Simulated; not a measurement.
# Cl3O6Mn3, r2SCAN: a self-consistent calculation at fixed positions

Program: an electronic-structure code (development build), plane waves with its own PAW datasets. The cell is a known structure type with other elements put in, at an estimated volume. It was generated, and needn't be a real material.

## Input

Lengths are in Å, energies in eV and positions fractional. Keys for the starting density, mixing and convergence are left out.

```yaml
crystal:
  lattice:
    - [5.57621089, 0.0, 0.0]
    - [-2.78810544, 4.82914472, 0.0]
    - [0.0, 0.0, 6.37957928]
  atoms:
    - { symbol: Cl, position: [0.347, 0.0, 0.3333] }
    - { symbol: Cl, position: [0.0, 0.347, 0.66663] }
    - { symbol: Cl, position: [0.653, 0.653, 0.99997] }
    - { symbol: O, position: [0.698, 0.118, 0.04] }
    - { symbol: O, position: [0.882, 0.58, 0.37333] }
    - { symbol: O, position: [0.42, 0.302, 0.70667] }
    - { symbol: O, position: [0.118, 0.698, 0.96] }
    - { symbol: O, position: [0.58, 0.882, 0.62667] }
    - { symbol: O, position: [0.302, 0.42, 0.29333] }
    - { symbol: Mn, position: [0.418, 0.0, 0.8333] }
    - { symbol: Mn, position: [0.0, 0.418, 0.16663] }
    - { symbol: Mn, position: [0.582, 0.582, 0.49997] }
kpoints:
  mp_grid: { grid: [4, 4, 3], shift: [0.0, 0.0, 0.5] }
magnetization:
  spin_polarized: false
scf:
  occupations: { method: fermi_dirac }
  lower_state_search: "off"
hamiltonian:
  pseudopotentials: { kind: paw }
  xc: r2scan
basis:
  ecutwfc: 500
```

## Result

- Free energy: -18361.4112 eV per cell, -1530.1176 eV per atom (its zero depends on the PAW datasets)
- Energy extrapolated to zero smearing: -18361.1975 eV per cell
- Valence electrons: 102
- k-points at the start of the run: 10
- Spin: not polarised

Electrons near each atom are the smooth valence density's integral over a sphere (radii in Å: Cl 1.28, O 0.95, Mn 1.40). The spheres may overlap, only waves up to 11 Å⁻¹ are summed, and the values aren't ionic charges.

| Atom | Electrons |
|---|---|
| Cl 1 | 6.06 |
| Cl 2 | 6.06 |
| Cl 3 | 6.06 |
| O 4 | 5.55 |
| O 5 | 5.55 |
| O 6 | 5.55 |
| O 7 | 5.55 |
| O 8 | 5.55 |
| O 9 | 5.55 |
| Mn 10 | 15.13 |
| Mn 11 | 15.13 |
| Mn 12 | 15.13 |

Long-wave Fourier components of the smooth valence density, as its integral over the cell times exp(-iG·r), in electrons:

| h k l | d, Å | Re | Im |
|---|---|---|---|
| 1 0 0 | 4.829 | -15.0 | 0.00 |
| 0 1 0 | 4.829 | -15.0 | 0.00 |
| 1 -1 0 | 4.829 | -15.0 | 0.00 |
| 1 0 1 | 3.850 | 13.3 | -23.1 |
| 1 0 -1 | 3.850 | 9.19 | 15.9 |
| 1 -1 1 | 3.850 | -18.4 | 0.00 |
| 1 -1 -1 | 3.850 | -26.7 | 0.00 |
| 0 1 1 | 3.850 | 9.19 | 15.9 |
| 0 1 -1 | 3.850 | 13.3 | -23.1 |
| 2 -1 0 | 2.788 | -22.7 | 12.1 |
| 1 1 0 | 2.788 | -22.7 | -12.1 |
| 1 -2 0 | 2.788 | -22.7 | -12.1 |
| 0 1 2 | 2.662 | -14.9 | 25.8 |
| 0 1 -2 | 2.662 | 3.93 | 6.81 |

This state isn't known to be the ground state.
